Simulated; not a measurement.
# Cl5SmBi2, PBE: a self-consistent calculation at fixed positions

Program: an electronic-structure code (development build), plane waves with its own PAW datasets. The cell is a known structure type with other elements put in, then strained and with its atoms displaced. It was generated, and needn't be a real material.

## Input

Lengths are in Å, energies in eV and positions fractional. Keys for the starting density, mixing and convergence are left out.

```yaml
crystal:
  lattice:
    - [4.546175, 0.184496, -0.053644]
    - [0.184496, 4.585928, 0.042072]
    - [-0.123512, 0.096868, 10.471315]
  atoms:
    - { symbol: Cl, position: [0.492657, 0.010089, 0.833139] }
    - { symbol: Cl, position: [0.034115, 0.485788, 0.864712] }
    - { symbol: Cl, position: [0.511636, 0.986372, 0.157791] }
    - { symbol: Cl, position: [0.006501, 0.500128, 0.159819] }
    - { symbol: Sm, position: [0.99846, 0.98421, 0.005127] }
    - { symbol: Cl, position: [0.006669, 0.994157, 0.521539] }
    - { symbol: Bi, position: [0.546108, 0.539965, 0.698698] }
    - { symbol: Bi, position: [0.48216, 0.507148, 0.280403] }
kpoints:
  mp_grid: { grid: [4, 4, 2], shift: [0.5, 0.5, 0.5] }
magnetization:
  spin_polarized: false
scf:
  occupations: { method: fermi_dirac }
  lower_state_search: "off"
hamiltonian:
  pseudopotentials: { kind: paw }
  xc: pbe
basis:
  ecutwfc: 420
```

## Result

- Free energy: -38435.4833 eV per cell, -4804.4354 eV per atom (its zero depends on the PAW datasets)
- Energy extrapolated to zero smearing: -38435.0299 eV per cell
- Valence electrons: 81
- k-points at the start of the run: 16
- Spin: not polarised

Electrons near each atom are the smooth valence density's integral over a sphere (radii in Å: Cl 1.28, Sm 1.40, Bi 1.40). The spheres may overlap, only waves up to 11 Å⁻¹ are summed, and the values aren't ionic charges.

| Atom | Electrons |
|---|---|
| Cl 1 | 6.30 |
| Cl 2 | 6.31 |
| Cl 3 | 6.36 |
| Cl 4 | 6.38 |
| Sm 5 | 13.81 |
| Cl 6 | 6.09 |
| Bi 7 | 12.63 |
| Bi 8 | 12.82 |

Long-wave Fourier components of the smooth valence density, as its integral over the cell times exp(-iG·r), in electrons:

| h k l | d, Å | Re | Im |
|---|---|---|---|
| 0 0 1 | 10.468 | 15.9 | -0.43 |
| 0 0 2 | 5.234 | -9.99 | -4.78 |
| 0 1 0 | 4.574 | -4.55 | 4.26 |
| 1 0 0 | 4.534 | -4.24 | 0.58 |
| 0 1 1 | 4.222 | 9.56 | 1.38 |
| 1 0 -1 | 4.199 | 14.8 | -1.52 |
| 0 1 -1 | 4.161 | 11.5 | -1.78 |
| 1 0 1 | 4.123 | 9.09 | -0.65 |
| 0 0 3 | 3.489 | 2.18 | 4.23 |
| 0 1 2 | 3.478 | 30.1 | -1.40 |
| 1 0 -2 | 3.470 | 27.6 | -1.56 |
| 0 1 -2 | 3.411 | 25.2 | -0.52 |
| 1 0 2 | 3.386 | 33.0 | -0.52 |
| 1 1 0 | 3.359 | 13.9 | -2.19 |

This state isn't known to be the ground state.
